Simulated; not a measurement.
# NbN, a composed functional: a self-consistent calculation at fixed positions

Program: an electronic-structure code (development build), plane waves with its own PAW datasets. The cell is a known structure type with other elements put in, at an estimated volume. It was generated, and needn't be a real material.

## Input

Lengths are in Å, energies in eV and positions fractional. Keys for the starting density, mixing and convergence are left out.

```yaml
crystal:
  lattice:
    - [0.0, 2.272632, 2.272632]
    - [2.272632, 0.0, 2.272632]
    - [2.272632, 2.272632, 0.0]
  atoms:
    - { symbol: Nb, position: [0.0, 0.0, 0.0], spin: 1.0 }
    - { symbol: "N", position: [0.5, 0.5, 0.5] }
kpoints:
  mp_grid: { grid: [4, 4, 4], shift: [0, 0, 0] }
magnetization:
  spin_polarized: true
scf:
  occupations: { method: fermi_dirac, width: 0.0451 }
hamiltonian:
  pseudopotentials: { kind: paw }
  xc:
    exchange: pbe
    correlation: pbe
    exx: [{ coeff: 0.197, omega: 1.191 }, { coeff: 0.063 }]
basis:
  ecutwfc: 420
```

## Result

The hybrid ran on the mesh above. Its free energy and density were then corrected to a 7×7×7 mesh, by adding the change that a PBE run showed between the two meshes.

- Free energy: -4939.4407 eV per cell, -2469.7203 eV per atom (its zero depends on the PAW datasets)
- Valence electrons: 18
- k-points at the start of the run: 8
- Spin: collinear
- Total spin moment of the cell: about 0.1 μB

Electrons near each atom are the smooth valence density's integral over a sphere (radii in Å: Nb 1.40, N 1.02). The spheres may overlap, only waves up to 11 Å⁻¹ are summed, and the values aren't ionic charges. The spin moments are the program's own, from other spheres that don't overlap.

| Atom | Electrons | Spin moment, μB |
|---|---|---|
| Nb 1 | 11.43 | 0.05 |
| N 2 | 4.95 | 0.03 |

Long-wave Fourier components of the smooth valence density, as its integral over the cell times exp(-iG·r), in electrons:

| h k l | d, Å | Re | Im |
|---|---|---|---|
| 0 0 1 | 2.624 | 2.71 | 0.00 |
| 0 1 0 | 2.624 | 2.71 | 0.00 |
| 1 0 0 | 2.624 | 2.71 | 0.00 |
| 1 1 1 | 2.624 | 2.71 | 0.00 |
| 0 1 1 | 2.273 | 7.14 | 0.00 |
| 1 0 1 | 2.273 | 7.14 | 0.00 |
| 1 1 0 | 2.273 | 7.14 | 0.00 |
| 0 1 -1 | 1.607 | 3.46 | 0.00 |
| 1 0 -1 | 1.607 | 3.46 | 0.00 |
| 1 1 2 | 1.607 | 3.46 | 0.00 |
| 1 -1 0 | 1.607 | 3.46 | 0.00 |
| 1 2 1 | 1.607 | 3.46 | 0.00 |
| 2 1 1 | 1.607 | 3.46 | 0.00 |
| 0 1 2 | 1.370 | 0.54 | 0.00 |

This state isn't known to be the ground state.
